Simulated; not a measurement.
# CdHgNa2S4, PBE: a self-consistent calculation at fixed positions

Program: an electronic-structure code (development build), plane waves with its own PAW datasets. The cell is disordered. It was generated, and needn't be a real material.

## Input

Lengths are in Å, energies in eV and positions fractional. Keys for the starting density, mixing and convergence are left out.

```yaml
crystal:
  lattice:
    - [6.331275, -0.484368, 0.847845]
    - [-0.645065, 5.933855, 0.013141]
    - [-1.04938, 0.21351, 5.882362]
  atoms:
    - { symbol: Cd, position: [0.142433, 0.399162, 0.531168] }
    - { symbol: Hg, position: [0.28166, 0.930544, 0.68091] }
    - { symbol: Na, position: [0.739516, 0.919373, 0.442551] }
    - { symbol: Na, position: [0.656763, 0.387399, 0.740623] }
    - { symbol: S, position: [0.298633, 0.543065, 0.983516] }
    - { symbol: S, position: [0.994768, 0.159337, 0.010232] }
    - { symbol: S, position: [0.416787, 0.204527, 0.236374] }
    - { symbol: S, position: [0.13647, 0.811041, 0.232782] }
kpoints:
  mp_grid: { grid: [3, 3, 3], shift: [0.0, 0.0, 0.5] }
magnetization:
  spin_polarized: false
scf:
  occupations: { method: fermi_dirac }
  lower_state_search: "off"
hamiltonian:
  pseudopotentials: { kind: paw }
  xc: pbe
basis:
  ecutwfc: 420
```

## Result

- Free energy: -28647.3148 eV per cell, -3580.9144 eV per atom (its zero depends on the PAW datasets)
- Energy extrapolated to zero smearing: -28647.2149 eV per cell
- Valence electrons: 82
- k-points at the start of the run: 14
- Spin: not polarised

Electrons near each atom are the smooth valence density's integral over a sphere (radii in Å: Cd 1.40, Hg 1.40, Na 1.40, S 1.32). The spheres may overlap, only waves up to 11 Å⁻¹ are summed, and the values aren't ionic charges.

| Atom | Electrons |
|---|---|
| Cd 1 | 18.55 |
| Hg 2 | 18.49 |
| Na 3 | 8.15 |
| Na 4 | 8.16 |
| S 5 | 4.99 |
| S 6 | 4.99 |
| S 7 | 5.02 |
| S 8 | 5.00 |

Long-wave Fourier components of the smooth valence density, as its integral over the cell times exp(-iG·r), in electrons:

| h k l | d, Å | Re | Im |
|---|---|---|---|
| 1 0 0 | 6.295 | 5.17 | -27.5 |
| 0 0 1 | 5.965 | -22.0 | 14.9 |
| 0 1 0 | 5.862 | 3.68 | -7.59 |
| 1 -1 0 | 4.735 | -6.82 | 2.89 |
| 1 0 -1 | 4.411 | -13.6 | 11.9 |
| 0 1 1 | 4.288 | 1.15 | 0.57 |
| 1 0 1 | 4.254 | 3.20 | 3.19 |
| 0 1 -1 | 4.082 | -1.83 | 2.01 |
| 1 1 0 | 3.951 | -3.47 | -2.56 |
| 1 -1 -1 | 3.836 | -6.90 | -0.31 |
| 1 -1 1 | 3.593 | 13.5 | -18.7 |
| 1 1 1 | 3.310 | 36.5 | 4.35 |
| 1 1 -1 | 3.279 | 0.99 | -10.8 |
| 2 0 0 | 3.148 | -22.6 | -14.1 |

This state isn't known to be the ground state.
